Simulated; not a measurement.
# Co2As2Se2, a composed functional: a self-consistent calculation at fixed positions

Program: an electronic-structure code (development build), plane waves with its own PAW datasets. The cell is a known structure type with other elements put in, then strained and with its atoms displaced. It was generated, and needn't be a real material.

## Input

Lengths are in Å, energies in eV and positions fractional. Keys for the starting density, mixing and convergence are left out.

```yaml
crystal:
  lattice:
    - [4.880444, 0.001473, -0.01831]
    - [0.001771, 5.872638, -0.013578]
    - [-0.02587, -0.008271, 3.578744]
  atoms:
    - { symbol: Co, position: [0.249709, 0.995857, 0.24294] }
    - { symbol: Co, position: [0.753048, 0.508639, 0.754152] }
    - { symbol: As, position: [0.053192, 0.376321, 0.250457] }
    - { symbol: As, position: [0.954942, 0.87535, 0.746198] }
    - { symbol: Se, position: [0.436187, 0.623046, 0.24755] }
    - { symbol: Se, position: [0.550268, 0.12685, 0.758329] }
kpoints:
  mp_grid: { grid: [4, 3, 5], shift: [0.5, 0.0, 0.5] }
magnetization:
  spin_polarized: false
scf:
  occupations: { method: gaussian, width: 0.012 }
  lower_state_search: "off"
hamiltonian:
  pseudopotentials: { kind: paw }
  xc: { exchange: r2scan, correlation: pbe }
basis:
  ecutwfc: 500
```

## Result

- Free energy: -30947.5052 eV per cell, -5157.9175 eV per atom (its zero depends on the PAW datasets)
- Energy extrapolated to zero smearing: -30947.5052 eV per cell
- Valence electrons: 96
- k-points at the start of the run: 30
- Spin: not polarised

Electrons near each atom are the smooth valence density's integral over a sphere (radii in Å: Co 1.39, As 1.40, Se 1.40). The spheres may overlap, only waves up to 11 Å⁻¹ are summed, and the values aren't ionic charges.

| Atom | Electrons |
|---|---|
| Co 1 | 16.99 |
| Co 2 | 16.91 |
| As 3 | 14.18 |
| As 4 | 14.18 |
| Se 5 | 15.25 |
| Se 6 | 15.19 |

Long-wave Fourier components of the smooth valence density, as its integral over the cell times exp(-iG·r), in electrons:

| h k l | d, Å | Re | Im |
|---|---|---|---|
| 0 1 0 | 5.873 | -0.27 | 1.07 |
| 1 0 0 | 4.880 | -0.99 | -1.69 |
| 1 1 0 | 3.754 | 0.57 | -16.2 |
| 1 -1 0 | 3.752 | -1.05 | -17.5 |
| 0 0 1 | 3.579 | 1.48 | -0.01 |
| 0 1 -1 | 3.062 | -0.52 | -4.88 |
| 0 1 1 | 3.050 | 1.24 | 4.04 |
| 0 2 0 | 2.936 | 25.1 | -2.39 |
| 1 0 -1 | 2.901 | 37.2 | -0.23 |
| 1 0 1 | 2.871 | -38.8 | -0.12 |
| 1 1 -1 | 2.605 | 24.0 | 1.59 |
| 1 -1 -1 | 2.597 | -26.5 | -0.94 |
| 1 -1 1 | 2.583 | 25.3 | -0.75 |
| 1 1 1 | 2.576 | -24.1 | -2.77 |

This state isn't known to be the ground state.
